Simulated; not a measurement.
# TaPd2, a composed functional: a self-consistent calculation at fixed positions

Program: an electronic-structure code (development build), plane waves with its own PAW datasets. The cell is a known structure type with other elements put in, then strained and with its atoms displaced. It was generated, and needn't be a real material.

## Input

Lengths are in Å, energies in eV and positions fractional. Keys for the starting density, mixing and convergence are left out.

```yaml
crystal:
  lattice:
    - [0.007008, -0.01234, 3.998119]
    - [2.904635, 0.049712, 0.005137]
    - [1.523382, 4.330039, -2.010061]
  atoms:
    - { symbol: Ta, position: [0.002632, 0.042845, 0.974278] }
    - { symbol: Pd, position: [0.378308, 0.623691, 0.699785], spin: 1.0 }
    - { symbol: Pd, position: [0.675116, 0.337222, 0.339824], spin: -1.0 }
kpoints:
  mp_grid: { grid: [3, 4, 3], shift: [0, 0, 0] }
magnetization:
  spin_polarized: true
scf:
  occupations: { method: fermi_dirac }
hamiltonian:
  pseudopotentials: { kind: paw }
  xc: { exchange: pbe, correlation: pbe, exx: { coeff: 0.227 } }
basis:
  ecutwfc: 420
```

## Result

The hybrid ran on the mesh above. Its free energy and density were then corrected to a 5×7×4 mesh, by adding the change that a PBE run showed between the two meshes.

- Free energy: -23880.7478 eV per cell, -7960.2493 eV per atom (its zero depends on the PAW datasets)
- Valence electrons: 49
- k-points at the start of the run: 19
- Spin: collinear
- Total spin moment of the cell: about -0.4 μB

Electrons near each atom are the smooth valence density's integral over a sphere (radii in Å: Ta 1.40, Pd 1.40). The spheres may overlap, only waves up to 11 Å⁻¹ are summed, and the values aren't ionic charges. The spin moments are the program's own, from other spheres that don't overlap.

| Atom | Electrons | Spin moment, μB |
|---|---|---|
| Ta 1 | 11.04 | -0.15 |
| Pd 2 | 17.51 | -0.02 |
| Pd 3 | 17.41 | -0.03 |

Long-wave Fourier components of the smooth valence density, as the integral over the cell of the density times exp(-iG·r), in electrons:

| h k l | d, Å | Re | Im |
|---|---|---|---|
| 0 0 1 | 4.297 | -3.31 | 2.98 |
| 1 0 -1 | 3.634 | -4.81 | -0.88 |
| 1 0 0 | 3.616 | -7.75 | 2.54 |
| 0 1 1 | 2.780 | -3.94 | -0.60 |
| 0 1 0 | 2.722 | -7.83 | -3.17 |
| 1 1 0 | 2.353 | 22.6 | -2.09 |
| 1 -1 -1 | 2.345 | 22.2 | -2.57 |
| 1 0 -2 | 2.336 | 22.4 | -0.05 |
| 1 0 1 | 2.322 | 21.4 | -4.44 |
| 0 0 2 | 2.148 | -6.38 | 3.91 |
| 1 -1 -2 | 2.086 | -5.43 | 0.11 |
| 1 1 1 | 2.086 | -3.37 | 0.76 |
| 0 1 2 | 2.075 | 19.1 | -1.78 |
| 1 1 -1 | 2.043 | -2.83 | -2.02 |

This state isn't known to be the ground state. The atoms' spin moments are those before the correction to the finer mesh.
